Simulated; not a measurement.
# Sc2, a composed functional: a self-consistent calculation at fixed positions

Program: an electronic-structure code (development build), plane waves with its own PAW datasets. The cell is a known structure type with other elements put in, at an estimated volume. It was generated, and needn't be a real material.

## Input

Lengths are in Å, energies in eV and positions fractional. Keys for the starting density, mixing and convergence are left out.

```yaml
crystal:
  lattice:
    - [1.60944, 2.787629, 0.0]
    - [-1.60944, 2.787629, 0.0]
    - [0.0, 0.0, 5.092893]
  atoms:
    - { symbol: Sc, position: [0.33333, 0.33334, 0.25] }
    - { symbol: Sc, position: [0.66666, 0.66667, 0.75] }
kpoints:
  mp_grid: { grid: [6, 6, 4], shift: [0.0, 0.0, 0.5] }
magnetization:
  spin_polarized: false
scf:
  occupations: { method: fermi_dirac }
  lower_state_search: "off"
hamiltonian:
  pseudopotentials: { kind: paw }
  xc: { exchange: r2scan, correlation: pbe }
basis:
  ecutwfc: 500
```

## Result

- Free energy: -4280.8919 eV per cell, -2140.4459 eV per atom (its zero depends on the PAW datasets)
- Energy extrapolated to zero smearing: -4280.8365 eV per cell
- Valence electrons: 22
- k-points at the start of the run: 14
- Spin: not polarised

Electrons near each atom are the smooth valence density's integral over a sphere (radii in Å: Sc 1.40). The spheres may overlap, only waves up to 11 Å⁻¹ are summed, and the values aren't ionic charges.

| Atom | Electrons |
|---|---|
| Sc 1 | 9.50 |
| Sc 2 | 9.50 |

Long-wave Fourier components of the smooth valence density, as its integral over the cell times exp(-iG·r), in electrons:

| h k l | d, Å | Re | Im |
|---|---|---|---|
| 1 1 0 | 2.788 | -5.83 | 0.00 |
| 0 1 0 | 2.788 | -5.83 | 0.00 |
| 1 0 0 | 2.788 | -5.83 | 0.00 |
| 0 0 2 | 2.546 | -10.7 | 0.00 |
| 1 1 1 | 2.445 | 8.90 | 0.00 |
| 1 1 -1 | 2.445 | -8.90 | 0.00 |
| 0 1 1 | 2.445 | -8.90 | 0.00 |
| 0 1 -1 | 2.445 | 8.90 | 0.00 |
| 1 0 1 | 2.445 | -8.90 | 0.00 |
| 1 0 -1 | 2.445 | 8.90 | 0.00 |
| 0 1 2 | 1.880 | 3.85 | 0.00 |
| 0 1 -2 | 1.880 | 3.85 | 0.00 |
| 1 0 2 | 1.880 | 3.85 | 0.00 |
| 1 0 -2 | 1.880 | 3.85 | 0.00 |

This state isn't known to be the ground state.
